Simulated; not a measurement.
# Ag4Gd2In2, PBE: a self-consistent calculation at fixed positions

Program: an electronic-structure code (development build), plane waves with its own PAW datasets. The cell matches entry 1509805 of the Crystallography Open Database, at 1.028 times its volume per atom.

## Input

Lengths are in Å, energies in eV and positions fractional. Keys for the starting density, mixing and convergence are left out.

```yaml
crystal:
  lattice:
    - [3.51505577, 3.51505577, 7.03011155]
    - [7.03011155, 3.51505577, 3.51505577]
    - [3.51505577, 7.03011155, 3.51505577]
  atoms:
    - { symbol: Ag, position: [0.125, 0.125, 0.125] }
    - { symbol: Ag, position: [0.625, 0.625, 0.625] }
    - { symbol: Ag, position: [0.375, 0.375, 0.375] }
    - { symbol: Ag, position: [0.875, 0.875, 0.875] }
    - { symbol: Gd, position: [0.0, 0.0, 0.0] }
    - { symbol: Gd, position: [0.5, 0.5, 0.5] }
    - { symbol: In, position: [0.25, 0.25, 0.25] }
    - { symbol: In, position: [0.75, 0.75, 0.75] }
kpoints:
  mp_grid: { grid: [4, 4, 4], shift: [0.0, 0.0, 0.0] }
magnetization:
  spin_polarized: true
scf:
  occupations: { method: cold, width: 0.0187 }
hamiltonian:
  pseudopotentials: { kind: paw }
  xc: pbe
basis:
  ecutwfc: 420
```

## Result

- Free energy: -60225.1619 eV per cell, -7528.1452 eV per atom (its zero depends on the PAW datasets)
- Energy extrapolated to zero smearing: -60225.1616 eV per cell
- Valence electrons: 138
- k-points at the start of the run: 36 (the crystal's symmetry wasn't imposed)
- Spin: collinear
- Total spin moment of the cell: about 0.1 μB

Electrons near each atom are the smooth valence density's integral over a sphere (radii in Å: Ag 1.40, Gd 1.40, In 1.40). The spheres may overlap, only waves up to 11 Å⁻¹ are summed, and the values aren't ionic charges. The spin moments are the program's own, from other spheres that don't overlap.

| Atom | Electrons | Spin moment, μB |
|---|---|---|
| Ag 1 | 18.11 | 0.01 |
| Ag 2 | 18.11 | -0.01 |
| Ag 3 | 18.11 | -0.01 |
| Ag 4 | 18.11 | 0.01 |
| Gd 5 | 15.73 | -7.01 |
| Gd 6 | 15.73 | 7.03 |
| In 7 | 11.46 | 0.01 |
| In 8 | 11.46 | 0.01 |

Long-wave Fourier components of the smooth valence density, as its integral over the cell times exp(-iG·r), in electrons:

| h k l | d, Å | Re | Im |
|---|---|---|---|
| 1 0 1 | 4.059 | 6.88 | 0.00 |
| 1 1 0 | 4.059 | 6.88 | 0.00 |
| 0 1 1 | 4.059 | 6.88 | 0.00 |
| 2 2 2 | 4.059 | 6.87 | 0.00 |
| 2 1 1 | 3.515 | -15.3 | 0.00 |
| 1 2 1 | 3.515 | -15.3 | 0.00 |
| 1 1 2 | 3.515 | -15.3 | 0.00 |
| 0 1 -1 | 2.486 | 72.6 | 0.00 |
| 1 -1 0 | 2.486 | 72.6 | 0.00 |
| 1 0 -1 | 2.486 | 72.6 | 0.00 |
| 3 2 3 | 2.486 | 72.6 | 0.00 |
| 3 3 2 | 2.486 | 72.6 | 0.00 |
| 2 3 3 | 2.486 | 72.6 | 0.00 |
| 0 2 0 | 2.120 | 3.99 | 0.00 |

This state isn't known to be the ground state.
